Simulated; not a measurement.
# Yb2Pt4, PBE: a self-consistent calculation at fixed positions

Program: an electronic-structure code (development build), plane waves with its own PAW datasets. The cell is strained, with displaced atoms. It was generated, and needn't be a real material.

## Input

Lengths are in Å, energies in eV and positions fractional. Keys for the starting density, mixing and convergence are left out.

```yaml
crystal:
  lattice:
    - [-0.032827, 3.799428, 3.892788]
    - [3.921025, -0.040397, 3.900359]
    - [3.754369, 3.640343, 0.126258]
  atoms:
    - { symbol: Yb, position: [0.008216, 0.982801, 0.045244] }
    - { symbol: Yb, position: [0.255049, 0.23243, 0.2575] }
    - { symbol: Pt, position: [0.637891, 0.597545, 0.655016] }
    - { symbol: Pt, position: [0.149786, 0.580985, 0.618286] }
    - { symbol: Pt, position: [0.665737, 0.659678, 0.059922] }
    - { symbol: Pt, position: [0.628164, 0.120901, 0.662526] }
kpoints:
  mp_grid: { grid: [4, 4, 4], shift: [0.0, 0.0, 0.5] }
magnetization:
  spin_polarized: false
scf:
  occupations: { method: fermi_dirac }
  lower_state_search: "off"
hamiltonian:
  pseudopotentials: { kind: paw }
  xc: pbe
basis:
  ecutwfc: 420
```

## Result

- Free energy: -77686.0662 eV per cell, -12947.6777 eV per atom (its zero depends on the PAW datasets)
- Energy extrapolated to zero smearing: -77685.9109 eV per cell
- Valence electrons: 120
- k-points at the start of the run: 32
- Spin: not polarised

Electrons near each atom are the smooth valence density's integral over a sphere (radii in Å: Yb 1.40, Pt 1.40). The spheres may overlap, only waves up to 11 Å⁻¹ are summed, and the values aren't ionic charges.

| Atom | Electrons |
|---|---|
| Yb 1 | 22.13 |
| Yb 2 | 22.11 |
| Pt 3 | 17.21 |
| Pt 4 | 17.19 |
| Pt 5 | 17.44 |
| Pt 6 | 17.32 |

Long-wave Fourier components of the smooth valence density, as the integral over the cell of the density times exp(-iG·r), in electrons:

| h k l | d, Å | Re | Im |
|---|---|---|---|
| 0 1 0 | 4.476 | 0.42 | -0.21 |
| 1 0 0 | 4.469 | 1.26 | 1.07 |
| 1 1 1 | 4.414 | -1.40 | -4.05 |
| 0 0 1 | 4.223 | 5.31 | 2.71 |
| 0 1 1 | 3.848 | 3.94 | -4.34 |
| 1 1 0 | 3.830 | -6.39 | 1.00 |
| 1 0 1 | 3.735 | -8.17 | -3.98 |
| 1 2 1 | 2.765 | 29.7 | 3.08 |
| 1 -1 0 | 2.755 | 31.3 | -2.89 |
| 2 1 1 | 2.719 | 29.5 | -8.11 |
| 1 0 -1 | 2.667 | 31.9 | 14.7 |
| 0 1 -1 | 2.631 | 30.0 | 16.8 |
| 1 1 2 | 2.611 | 27.7 | -10.4 |
| 0 2 1 | 2.365 | 18.8 | 26.6 |

This state isn't known to be the ground state.
